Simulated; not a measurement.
# SnCd3Ag, PBEsol: a self-consistent calculation at fixed positions

Program: an electronic-structure code (development build), plane waves with its own PAW datasets. The cell is a known structure type with other elements put in, at an estimated volume. It was generated, and needn't be a real material.

## Input

Lengths are in Å, energies in eV and positions fractional. Keys for the starting density, mixing and convergence are left out.

```yaml
crystal:
  lattice:
    - [5.578946, 0.0, 0.0]
    - [0.0, 5.578946, 0.0]
    - [0.0, 0.0, 5.578946]
  atoms:
    - { symbol: Sn, position: [0.5, 0.5, 0.5] }
    - { symbol: Cd, position: [0.0, 0.5, 0.5] }
    - { symbol: Cd, position: [0.5, 0.0, 0.5] }
    - { symbol: Cd, position: [0.5, 0.5, 0.0] }
    - { symbol: Ag, position: [0.0, 0.0, 0.0] }
kpoints:
  mp_grid: { grid: [3, 3, 3], shift: [0.5, 0.5, 0.5] }
magnetization:
  spin_polarized: false
scf:
  occupations: { method: fermi_dirac }
  lower_state_search: "off"
hamiltonian:
  pseudopotentials: { kind: paw }
  xc: pbesol
basis:
  ecutwfc: 420
```

## Result

- Free energy: -38020.2429 eV per cell, -7604.0486 eV per atom (its zero depends on the PAW datasets)
- Energy extrapolated to zero smearing: -38020.1722 eV per cell
- Valence electrons: 93
- k-points at the start of the run: 4
- Spin: not polarised

Electrons near each atom are the smooth valence density's integral over a sphere (radii in Å: Sn 1.40, Cd 1.40, Ag 1.40). The spheres may overlap, only waves up to 11 Å⁻¹ are summed, and the values aren't ionic charges.

| Atom | Electrons |
|---|---|
| Sn 1 | 12.37 |
| Cd 2 | 18.63 |
| Cd 3 | 18.63 |
| Cd 4 | 18.63 |
| Ag 5 | 17.84 |

Long-wave Fourier components of the smooth valence density, as its integral over the cell times exp(-iG·r), in electrons:

| h k l | d, Å | Re | Im |
|---|---|---|---|
| 0 0 1 | 5.579 | -12.4 | 0.00 |
| 0 1 0 | 5.579 | -12.4 | 0.00 |
| 1 0 0 | 5.579 | -12.4 | 0.00 |
| 0 1 1 | 3.945 | 9.25 | 0.00 |
| 0 1 -1 | 3.945 | 9.25 | 0.00 |
| 1 0 1 | 3.945 | 9.25 | 0.00 |
| 1 0 -1 | 3.945 | 9.25 | 0.00 |
| 1 1 0 | 3.945 | 9.25 | 0.00 |
| 1 -1 0 | 3.945 | 9.25 | 0.00 |
| 1 1 1 | 3.221 | 46.8 | 0.00 |
| 1 1 -1 | 3.221 | 46.8 | 0.00 |
| 1 -1 1 | 3.221 | 46.8 | 0.00 |
| 1 -1 -1 | 3.221 | 46.8 | 0.00 |
| 0 0 2 | 2.789 | 57.8 | 0.00 |

This state isn't known to be the ground state.
